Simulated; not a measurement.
# GdB2Au2, PBE: a self-consistent calculation at fixed positions

Program: an electronic-structure code (development build), plane waves with its own PAW datasets. The cell is a known structure type with other elements put in, then strained and with its atoms displaced. It was generated, and needn't be a real material.

## Input

Lengths are in Å, energies in eV and positions fractional. Keys for the starting density, mixing and convergence are left out.

```yaml
crystal:
  lattice:
    - [0.018836, 4.03474, -0.018678]
    - [3.970419, 0.018836, -0.015693]
    - [2.013424, 2.04916, -4.77241]
  atoms:
    - { symbol: Gd, position: [0.962913, 0.009914, 0.012485] }
    - { symbol: B, position: [0.411283, 0.420335, 0.203722] }
    - { symbol: B, position: [0.628559, 0.638451, 0.763235] }
    - { symbol: Au, position: [0.738698, 0.264012, 0.496646] }
    - { symbol: Au, position: [0.27692, 0.737929, 0.493338] }
kpoints:
  mp_grid: { grid: [5, 5, 4], shift: [0.0, 0.5, 0.5] }
magnetization:
  spin_polarized: false
scf:
  occupations: { method: fermi_dirac }
  lower_state_search: "off"
hamiltonian:
  pseudopotentials: { kind: paw }
  xc: pbe
basis:
  ecutwfc: 420
```

## Result

- Free energy: -35935.3900 eV per cell, -7187.0780 eV per atom (its zero depends on the PAW datasets)
- Energy extrapolated to zero smearing: -35934.9669 eV per cell
- Valence electrons: 62
- k-points at the start of the run: 50
- Spin: not polarised

Electrons near each atom are the smooth valence density's integral over a sphere (radii in Å: Gd 1.40, B 1.15, Au 1.40). The spheres may overlap, only waves up to 11 Å⁻¹ are summed, and the values aren't ionic charges.

| Atom | Electrons |
|---|---|
| Gd 1 | 15.88 |
| B 2 | 2.55 |
| B 3 | 2.58 |
| Au 4 | 18.10 |
| Au 5 | 18.10 |

Long-wave Fourier components of the smooth valence density, as its integral over the cell times exp(-iG·r), in electrons:

| h k l | d, Å | Re | Im |
|---|---|---|---|
| 0 0 1 | 4.755 | -16.0 | -2.00 |
| 1 0 1 | 3.727 | 12.5 | 1.94 |
| 1 0 0 | 3.702 | 5.95 | 3.38 |
| 0 1 1 | 3.674 | 11.9 | -1.43 |
| 0 1 0 | 3.654 | 7.29 | -0.25 |
| 1 1 1 | 2.843 | -9.91 | 0.94 |
| 1 -1 0 | 2.817 | -9.73 | 3.97 |
| 1 0 2 | 2.504 | 7.71 | 0.71 |
| 0 1 2 | 2.487 | 7.38 | -2.00 |
| 1 0 -1 | 2.481 | 11.6 | 2.30 |
| 0 1 -1 | 2.468 | 10.8 | -0.13 |
| 1 1 2 | 2.453 | 27.9 | 0.24 |
| 1 1 0 | 2.427 | 27.3 | 0.31 |
| 1 -1 1 | 2.424 | 26.9 | 1.65 |

This state isn't known to be the ground state.
